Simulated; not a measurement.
# Cl4Zn2Ag2S2, PBE with spin-orbit coupling: a self-consistent calculation at fixed positions

Program: an electronic-structure code (development build), plane waves with its own PAW datasets. The cell is a known structure type with other elements put in, then strained and with its atoms displaced. It was generated, and needn't be a real material.

## Input

Lengths are in Å, energies in eV and positions fractional. Keys for the starting density, mixing and convergence are left out.

```yaml
crystal:
  lattice:
    - [3.579126, -0.009699, 0.03654]
    - [1.806309, -6.367083, 0.054329]
    - [-0.081197, 0.04641, -8.24387]
  atoms:
    - { symbol: Cl, position: [0.373629, 0.285397, 0.442487] }
    - { symbol: Cl, position: [0.706624, 0.736742, 0.922858] }
    - { symbol: Cl, position: [0.588389, 0.741069, 0.567399] }
    - { symbol: Cl, position: [0.278655, 0.290502, 0.06902] }
    - { symbol: Zn, position: [0.321695, 0.40564, 0.755639] }
    - { symbol: Zn, position: [0.692775, 0.579539, 0.263107] }
    - { symbol: Ag, position: [0.933476, 0.061045, 0.474541] }
    - { symbol: Ag, position: [0.018186, 0.964669, 0.020164] }
    - { symbol: S, position: [0.021524, 0.180867, 0.770908] }
    - { symbol: S, position: [0.029376, 0.866883, 0.259835] }
kpoints:
  mp_grid: { grid: [5, 3, 3], shift: [0.5, 0.0, 0.5] }
magnetization:
  noncollinear: true
  spin_orbit: true
scf:
  occupations: { method: cold, width: 0.0608 }
hamiltonian:
  pseudopotentials: { kind: paw_fr }
  xc: pbe
total_charge: 1
basis:
  ecutwfc: 420
```

## Result

- Free energy: -27954.2081 eV per cell, -2795.4208 eV per atom (its zero depends on the PAW datasets)
- Energy extrapolated to zero smearing: -27954.2075 eV per cell
- Valence electrons: 101
- k-points at the start of the run: 23
- Spin: spinor wavefunctions, with every site's spin moment under 0.01 μB

Electrons near each atom are the smooth valence density's integral over a sphere (radii in Å: Cl 1.28, Zn 1.40, Ag 1.40, S 1.32). The spheres may overlap, only waves up to 11 Å⁻¹ are summed, and the values aren't ionic charges.

| Atom | Electrons |
|---|---|
| Cl 1 | 6.37 |
| Cl 2 | 6.24 |
| Cl 3 | 6.09 |
| Cl 4 | 6.12 |
| Zn 5 | 11.18 |
| Zn 6 | 10.76 |
| Ag 7 | 18.42 |
| Ag 8 | 18.38 |
| S 9 | 5.38 |
| S 10 | 5.70 |

Long-wave Fourier components of the smooth valence density, as its integral over the cell times exp(-iG·r), in electrons:

| h k l | d, Å | Re | Im |
|---|---|---|---|
| 0 0 1 | 8.242 | -0.44 | -4.40 |
| 0 1 0 | 6.362 | 15.9 | -3.94 |
| 0 1 -1 | 5.064 | -7.50 | 12.5 |
| 0 1 1 | 5.009 | 9.63 | 3.72 |
| 0 0 2 | 4.121 | 14.8 | 4.48 |
| 0 1 -2 | 3.477 | 33.1 | -0.75 |
| 1 1 0 | 3.450 | 16.3 | 0.98 |
| 0 1 2 | 3.441 | 36.6 | -1.70 |
| 1 0 0 | 3.440 | 17.0 | 2.52 |
| 1 1 -1 | 3.208 | 5.83 | 7.31 |
| 1 0 -1 | 3.193 | -5.90 | -2.26 |
| 0 2 0 | 3.181 | 12.5 | 0.41 |
| 1 1 1 | 3.157 | -11.2 | -3.58 |
| 1 0 1 | 3.157 | 16.5 | -11.8 |

This state isn't known to be the ground state.
